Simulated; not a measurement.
# Mn2Sb2Pd4Lu2S4Rb2, a composed functional: a self-consistent calculation at fixed positions

Program: an electronic-structure code (development build), plane waves with its own PAW datasets. The cell is a stack of two films. It was generated, and needn't be a real material.

## Input

Lengths are in Å, energies in eV and positions fractional. Keys for the starting density, mixing and convergence are left out.

```yaml
crystal:
  lattice:
    - [4.366682, 0.018949, -0.007064]
    - [2.166927, -3.727703, -0.004116]
    - [-0.036028, 0.003437, 22.281934]
  atoms:
    - { symbol: Mn, position: [0.620765, 0.784007, 0.128938] }
    - { symbol: Mn, position: [0.079587, 0.092702, 0.311276] }
    - { symbol: Sb, position: [0.016032, 0.134346, 0.015789] }
    - { symbol: Sb, position: [0.35734, 0.464524, 0.225416] }
    - { symbol: Pd, position: [0.047725, 0.032494, 0.171815] }
    - { symbol: Pd, position: [0.360493, 0.428633, 0.357978] }
    - { symbol: Pd, position: [0.336958, 0.452418, 0.071376] }
    - { symbol: Pd, position: [0.672674, 0.780699, 0.269019] }
    - { symbol: Lu, position: [0.789603, 0.662019, 0.425186] }
    - { symbol: Lu, position: [0.350057, 0.404851, 0.733849] }
    - { symbol: S, position: [0.459288, 0.414523, 0.493335] }
    - { symbol: S, position: [0.054759, 0.01919, 0.779435] }
    - { symbol: S, position: [0.693244, 0.75451, 0.66346] }
    - { symbol: S, position: [0.475631, 0.362055, 0.986632] }
    - { symbol: Rb, position: [0.092551, 0.070593, 0.572401] }
    - { symbol: Rb, position: [0.777731, 0.687728, 0.885052] }
kpoints:
  mp_grid: { grid: [5, 5, 1], shift: [0.0, 0.0, 0.5] }
magnetization:
  spin_polarized: false
scf:
  occupations: { method: fermi_dirac }
  lower_state_search: "off"
hamiltonian:
  pseudopotentials: { kind: paw }
  xc:
    exchange: { pbe: { weight: 1.0, kappa: 1.089, mu: 0.1807 } }
    correlation: lyp
basis:
  ecutwfc: 420
```

## Result

- Free energy: -87875.6943 eV per cell, -5492.2309 eV per atom (its zero depends on the PAW datasets)
- Energy extrapolated to zero smearing: -87875.3543 eV per cell
- Valence electrons: 224
- k-points at the start of the run: 13
- Spin: not polarised

Electrons near each atom are the smooth valence density's integral over a sphere (radii in Å: Mn 1.40, Sb 1.40, Pd 1.40, Lu 1.40, S 1.32, Rb 1.40). The spheres may overlap, only waves up to 11 Å⁻¹ are summed, and the values aren't ionic charges.

| Atom | Electrons |
|---|---|
| Mn 1 | 14.27 |
| Mn 2 | 14.34 |
| Sb 3 | 13.39 |
| Sb 4 | 13.28 |
| Pd 5 | 17.43 |
| Pd 6 | 17.35 |
| Pd 7 | 17.79 |
| Pd 8 | 17.44 |
| Lu 9 | 22.77 |
| Lu 10 | 22.74 |
| S 11 | 5.35 |
| S 12 | 5.43 |
| S 13 | 5.30 |
| S 14 | 6.21 |
| Rb 15 | 7.53 |
| Rb 16 | 7.48 |

Long-wave Fourier components of the smooth valence density, as its integral over the cell times exp(-iG·r), in electrons:

| h k l | d, Å | Re | Im |
|---|---|---|---|
| 0 0 1 | 22.282 | 4.93 | -61.5 |
| 0 0 2 | 11.141 | -30.1 | -3.87 |
| 0 0 3 | 7.427 | 16.8 | -36.3 |
| 0 0 4 | 5.571 | 14.0 | 3.41 |
| 0 0 5 | 4.456 | -1.44 | 7.50 |
| 1 0 0 | 3.785 | -9.52 | -14.7 |
| 1 1 0 | 3.756 | -3.82 | 10.1 |
| 0 1 0 | 3.737 | -24.9 | 2.53 |
| 1 0 -1 | 3.733 | -7.11 | -9.93 |
| 1 0 1 | 3.730 | 8.12 | -13.8 |
| 0 0 6 | 3.714 | -20.9 | -9.90 |
| 1 1 -1 | 3.706 | 33.6 | -1.83 |
| 1 1 1 | 3.702 | 1.52 | 2.68 |
| 0 1 -1 | 3.686 | -5.39 | -3.59 |

This state isn't known to be the ground state.
